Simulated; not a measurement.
# In4Se8Mn2, r2SCAN: a self-consistent calculation at fixed positions

Program: an electronic-structure code (development build), plane waves with its own PAW datasets. The cell is a known structure type with other elements put in, at an estimated volume. It was generated, and needn't be a real material.

## Input

Lengths are in Å, energies in eV and positions fractional. Keys for the starting density, mixing and convergence are left out.

```yaml
crystal:
  lattice:
    - [0.0, 5.607534, 5.607534]
    - [5.607534, 0.0, 5.607534]
    - [5.607534, 5.607534, 0.0]
  atoms:
    - { symbol: In, position: [0.625, 0.625, 0.625] }
    - { symbol: In, position: [0.125, 0.625, 0.625] }
    - { symbol: In, position: [0.625, 0.625, 0.125] }
    - { symbol: In, position: [0.625, 0.125, 0.625] }
    - { symbol: Se, position: [0.38, 0.38, 0.38] }
    - { symbol: Se, position: [0.39, 0.87, 0.87] }
    - { symbol: Se, position: [0.38, 0.38, 0.86] }
    - { symbol: Se, position: [0.87, 0.39, 0.87] }
    - { symbol: Se, position: [0.86, 0.38, 0.38] }
    - { symbol: Se, position: [0.87, 0.87, 0.87] }
    - { symbol: Se, position: [0.38, 0.86, 0.38] }
    - { symbol: Se, position: [0.87, 0.87, 0.39] }
    - { symbol: Mn, position: [0.0, 0.0, 0.0] }
    - { symbol: Mn, position: [0.25, 0.25, 0.25] }
kpoints:
  mp_grid: { grid: [3, 3, 3], shift: [0.0, 0.0, 0.0] }
magnetization:
  spin_polarized: false
scf:
  occupations: { method: gaussian, width: 0.0772 }
  lower_state_search: "off"
hamiltonian:
  pseudopotentials: { kind: paw }
  xc: r2scan
basis:
  ecutwfc: 500
```

## Result

- Free energy: -74083.4994 eV per cell, -5291.6785 eV per atom (its zero depends on the PAW datasets)
- Energy extrapolated to zero smearing: -74083.4745 eV per cell
- Valence electrons: 210
- k-points at the start of the run: 4
- Spin: not polarised

Electrons near each atom are the smooth valence density's integral over a sphere (radii in Å: In 1.40, Se 1.40, Mn 1.40). The spheres may overlap, only waves up to 11 Å⁻¹ are summed, and the values aren't ionic charges.

| Atom | Electrons |
|---|---|
| In 1 | 11.39 |
| In 2 | 11.39 |
| In 3 | 11.39 |
| In 4 | 11.39 |
| Se 5 | 15.06 |
| Se 6 | 15.06 |
| Se 7 | 15.06 |
| Se 8 | 15.06 |
| Se 9 | 15.06 |
| Se 10 | 15.06 |
| Se 11 | 15.06 |
| Se 12 | 15.06 |
| Mn 13 | 14.15 |
| Mn 14 | 14.15 |

Long-wave Fourier components of the smooth valence density, as its integral over the cell times exp(-iG·r), in electrons:

| h k l | d, Å | Re | Im |
|---|---|---|---|
| 0 0 1 | 6.475 | -6.11 | 6.11 |
| 0 1 0 | 6.475 | -6.11 | 6.11 |
| 1 0 0 | 6.475 | -6.11 | 6.11 |
| 1 1 1 | 6.475 | -6.11 | -6.11 |
| 0 1 -1 | 3.965 | 24.0 | 0.00 |
| 1 0 -1 | 3.965 | 24.0 | 0.00 |
| 1 1 2 | 3.965 | 24.0 | 0.00 |
| 1 2 1 | 3.965 | 24.0 | 0.00 |
| 1 -1 0 | 3.965 | 24.0 | 0.00 |
| 2 1 1 | 3.965 | 24.0 | 0.00 |
| 0 1 2 | 3.381 | 21.7 | 21.7 |
| 0 2 1 | 3.381 | 21.7 | 21.7 |
| 1 0 2 | 3.381 | 21.7 | 21.7 |
| 1 1 -1 | 3.381 | 21.7 | -21.7 |

This state isn't known to be the ground state.
